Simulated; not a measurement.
# H2Ga2Ba, a composed functional: a self-consistent calculation at fixed positions

Program: an electronic-structure code (development build), plane waves with its own PAW datasets. The cell is a crystal's, with a point defect. It was generated, and needn't be a real material.

## Input

Lengths are in Å, energies in eV and positions fractional. Keys for the starting density, mixing and convergence are left out.

```yaml
crystal:
  lattice:
    - [2.254857, 3.903766, 0.003427]
    - [-2.256913, 3.904953, 0.001701]
    - [0.001868, 0.003203, 4.877036]
  atoms:
    - { symbol: H, position: [0.331674, 0.327645, 0.134209] }
    - { symbol: H, position: [0.66895, 0.651987, 0.879032] }
    - { symbol: Ga, position: [0.999788, 0.996617, 0.003643] }
    - { symbol: Ba, position: [0.341699, 0.340205, 0.470573] }
    - { symbol: Ga, position: [0.660884, 0.669389, 0.516126] }
kpoints:
  mp_grid: { grid: [5, 5, 4], shift: [0.0, 0.0, 0.0] }
magnetization:
  spin_polarized: false
scf:
  occupations: { method: fermi_dirac }
  lower_state_search: "off"
hamiltonian:
  pseudopotentials: { kind: paw }
  xc: { exchange: b88, correlation: pbe }
basis:
  ecutwfc: 420
```

## Result

- Free energy: -13585.0546 eV per cell, -2717.0109 eV per atom (its zero depends on the PAW datasets)
- Energy extrapolated to zero smearing: -13585.0251 eV per cell
- Valence electrons: 38
- k-points at the start of the run: 51
- Spin: not polarised

Electrons near each atom are the smooth valence density's integral over a sphere (radii in Å: H 0.66, Ga 1.40, Ba 1.40). The spheres may overlap, only waves up to 11 Å⁻¹ are summed, and the values aren't ionic charges.

| Atom | Electrons |
|---|---|
| H 1 | 0.78 |
| H 2 | 0.58 |
| Ga 3 | 11.58 |
| Ba 4 | 7.88 |
| Ga 5 | 12.26 |

Long-wave Fourier components of the smooth valence density, as its integral over the cell times exp(-iG·r), in electrons:

| h k l | d, Å | Re | Im |
|---|---|---|---|
| 0 0 1 | 4.877 | -5.09 | -0.43 |
| 0 1 0 | 3.908 | 1.65 | 4.79 |
| 1 0 0 | 3.906 | 1.19 | 4.38 |
| 1 1 0 | 3.904 | 2.35 | -4.12 |
| 1 0 1 | 3.051 | 13.1 | -5.15 |
| 1 1 1 | 3.050 | 16.6 | 4.79 |
| 0 1 -1 | 3.049 | 17.0 | -4.59 |
| 0 1 1 | 3.049 | 12.6 | -5.27 |
| 1 0 -1 | 3.047 | 17.4 | -4.52 |
| 1 1 -1 | 3.046 | 12.1 | 5.33 |
| 0 0 2 | 2.438 | 17.7 | -1.22 |
| 1 -1 0 | 2.256 | 17.9 | 0.17 |
| 1 2 0 | 2.255 | 17.9 | 0.26 |
| 2 1 0 | 2.254 | 17.9 | 0.43 |

This state isn't known to be the ground state.
